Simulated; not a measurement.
# Li6Hg2Se4, r2SCAN: a self-consistent calculation at fixed positions

Program: an electronic-structure code (development build), plane waves with its own PAW datasets. The cell is a known structure type with other elements put in, then strained and with its atoms displaced. It was generated, and needn't be a real material.

## Input

Lengths are in Å, energies in eV and positions fractional. Keys for the starting density, mixing and convergence are left out.

```yaml
crystal:
  lattice:
    - [0.022797, 0.050992, 6.681923]
    - [6.29302, -0.028595, 0.020937]
    - [3.107138, 5.992788, -3.284679]
  atoms:
    - { symbol: Li, position: [0.484482, 0.783597, 0.457942] }
    - { symbol: Li, position: [0.017945, 0.226445, 0.540898] }
    - { symbol: Li, position: [0.523091, 0.232476, 0.540162] }
    - { symbol: Li, position: [0.983394, 0.775425, 0.455793] }
    - { symbol: Li, position: [0.252195, 0.503232, 0.995094] }
    - { symbol: Li, position: [0.745309, 0.506725, 0.000874] }
    - { symbol: Hg, position: [0.995673, 0.011213, 0.995101] }
    - { symbol: Hg, position: [0.496564, 0.991131, 0.997238] }
    - { symbol: Se, position: [0.126801, 0.13652, 0.290944] }
    - { symbol: Se, position: [0.863549, 0.847532, 0.722493] }
    - { symbol: Se, position: [0.364351, 0.441797, 0.719378] }
    - { symbol: Se, position: [0.637469, 0.576472, 0.272215] }
kpoints:
  mp_grid: { grid: [3, 3, 3], shift: [0.5, 0.5, 0.0] }
magnetization:
  spin_polarized: false
scf:
  occupations: { method: fermi_dirac, width: 0.0902 }
  lower_state_search: "off"
hamiltonian:
  pseudopotentials: { kind: paw }
  xc: r2scan
basis:
  ecutwfc: 500
```

## Result

- Free energy: -50808.9111 eV per cell, -4234.0759 eV per atom (its zero depends on the PAW datasets)
- Energy extrapolated to zero smearing: -50808.8198 eV per cell
- Valence electrons: 122
- k-points at the start of the run: 14
- Spin: not polarised

Electrons near each atom are the smooth valence density's integral over a sphere (radii in Å: Li 1.40, Hg 1.40, Se 1.40). The spheres may overlap, only waves up to 11 Å⁻¹ are summed, and the values aren't ionic charges.

| Atom | Electrons |
|---|---|
| Li 1 | 2.63 |
| Li 2 | 2.64 |
| Li 3 | 2.58 |
| Li 4 | 2.69 |
| Li 5 | 2.53 |
| Li 6 | 2.58 |
| Hg 7 | 18.70 |
| Hg 8 | 18.69 |
| Se 9 | 15.17 |
| Se 10 | 15.16 |
| Se 11 | 15.13 |
| Se 12 | 15.21 |

Long-wave Fourier components of the smooth valence density, as its integral over the cell times exp(-iG·r), in electrons:

| h k l | d, Å | Re | Im |
|---|---|---|---|
| 0 0 1 | 6.032 | 19.4 | 1.06 |
| 1 0 0 | 5.883 | 0.54 | 0.87 |
| 1 0 -1 | 5.807 | -2.09 | 1.60 |
| 0 1 0 | 5.601 | 22.6 | 2.22 |
| 0 1 1 | 5.558 | 20.6 | -0.08 |
| 1 1 0 | 4.596 | 3.44 | -2.84 |
| 1 -1 -1 | 4.565 | -0.36 | 1.88 |
| 1 -1 0 | 3.671 | 46.8 | 2.52 |
| 1 1 1 | 3.663 | -47.2 | -1.48 |
| 1 1 -1 | 3.649 | 46.3 | -0.98 |
| 1 -1 -2 | 3.611 | -45.3 | 0.16 |
| 1 0 1 | 3.469 | -0.27 | 0.83 |
| 1 0 -2 | 3.422 | -1.54 | -3.99 |
| 0 1 -1 | 3.403 | 29.5 | 1.29 |

This state isn't known to be the ground state.
